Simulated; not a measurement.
# CdCo3NDy3Te3, r2SCAN: a self-consistent calculation at fixed positions

Program: an electronic-structure code (development build), plane waves with its own PAW datasets. The cell is a stack of two films. It was generated, and needn't be a real material.

## Input

Lengths are in Å, energies in eV and positions fractional. Keys for the starting density, mixing and convergence are left out.

```yaml
crystal:
  lattice:
    - [4.09988, -0.023127, 0.004289]
    - [0.023127, -4.058995, 0.06629]
    - [0.014965, -0.231284, 14.293759]
  atoms:
    - { symbol: Cd, position: [0.017358, 0.80628, 0.177995] }
    - { symbol: Co, position: [0.521531, 0.808515, 0.061367] }
    - { symbol: Co, position: [0.014655, 0.304999, 0.059353] }
    - { symbol: Co, position: [0.520822, 0.297526, 0.182682] }
    - { symbol: "N", position: [0.5203, 0.303948, 0.059113] }
    - { symbol: Dy, position: [0.597882, 0.956686, 0.371646] }
    - { symbol: Dy, position: [0.095609, 0.465104, 0.613844] }
    - { symbol: Dy, position: [0.602523, 0.96621, 0.853341] }
    - { symbol: Te, position: [0.097662, 0.459904, 0.371246] }
    - { symbol: Te, position: [0.603215, 0.959476, 0.611639] }
    - { symbol: Te, position: [0.104733, 0.473325, 0.853874] }
kpoints:
  mp_grid: { grid: [5, 5, 2], shift: [0.5, 0.5, 0.0] }
magnetization:
  spin_polarized: false
scf:
  occupations: { method: fermi_dirac }
  lower_state_search: standard
hamiltonian:
  pseudopotentials: { kind: paw }
  xc: r2scan
basis:
  ecutwfc: 500
```

## Result

- Free energy: -76877.2821 eV per cell, -6988.8438 eV per atom (its zero depends on the PAW datasets)
- Energy extrapolated to zero smearing: -76876.6775 eV per cell
- Valence electrons: 184
- k-points at the start of the run: 26
- Spin: not polarised

Electrons near each atom are the smooth valence density's integral over a sphere (radii in Å: Cd 1.40, Co 1.39, N 1.02, Dy 1.40, Te 1.40). The spheres may overlap, only waves up to 11 Å⁻¹ are summed, and the values aren't ionic charges.

| Atom | Electrons |
|---|---|
| Cd 1 | 18.89 |
| Co 2 | 16.68 |
| Co 3 | 16.59 |
| Co 4 | 16.92 |
| N 5 | 4.92 |
| Dy 6 | 17.98 |
| Dy 7 | 17.95 |
| Dy 8 | 17.95 |
| Te 9 | 14.37 |
| Te 10 | 14.40 |
| Te 11 | 14.39 |

Long-wave Fourier components of the smooth valence density, as its integral over the cell times exp(-iG·r), in electrons:

| h k l | d, Å | Re | Im |
|---|---|---|---|
| 0 0 1 | 14.288 | 21.6 | -21.7 |
| 0 0 2 | 7.144 | -0.48 | -20.1 |
| 0 0 3 | 4.763 | -6.16 | -6.67 |
| 1 0 0 | 4.100 | -4.69 | 3.68 |
| 0 1 0 | 4.057 | 3.30 | -0.55 |
| 1 0 1 | 3.943 | -2.91 | 4.01 |
| 1 0 -1 | 3.939 | -5.94 | -0.39 |
| 0 1 1 | 3.937 | 1.57 | -5.43 |
| 0 1 -1 | 3.870 | 2.08 | 0.37 |
| 0 1 2 | 3.578 | -6.05 | 5.69 |
| 0 0 4 | 3.572 | -73.7 | -25.4 |
| 1 0 2 | 3.559 | -5.92 | -7.23 |
| 1 0 -2 | 3.553 | 2.69 | 7.09 |
| 0 1 -2 | 3.480 | 1.02 | -12.0 |

This state isn't known to be the ground state.
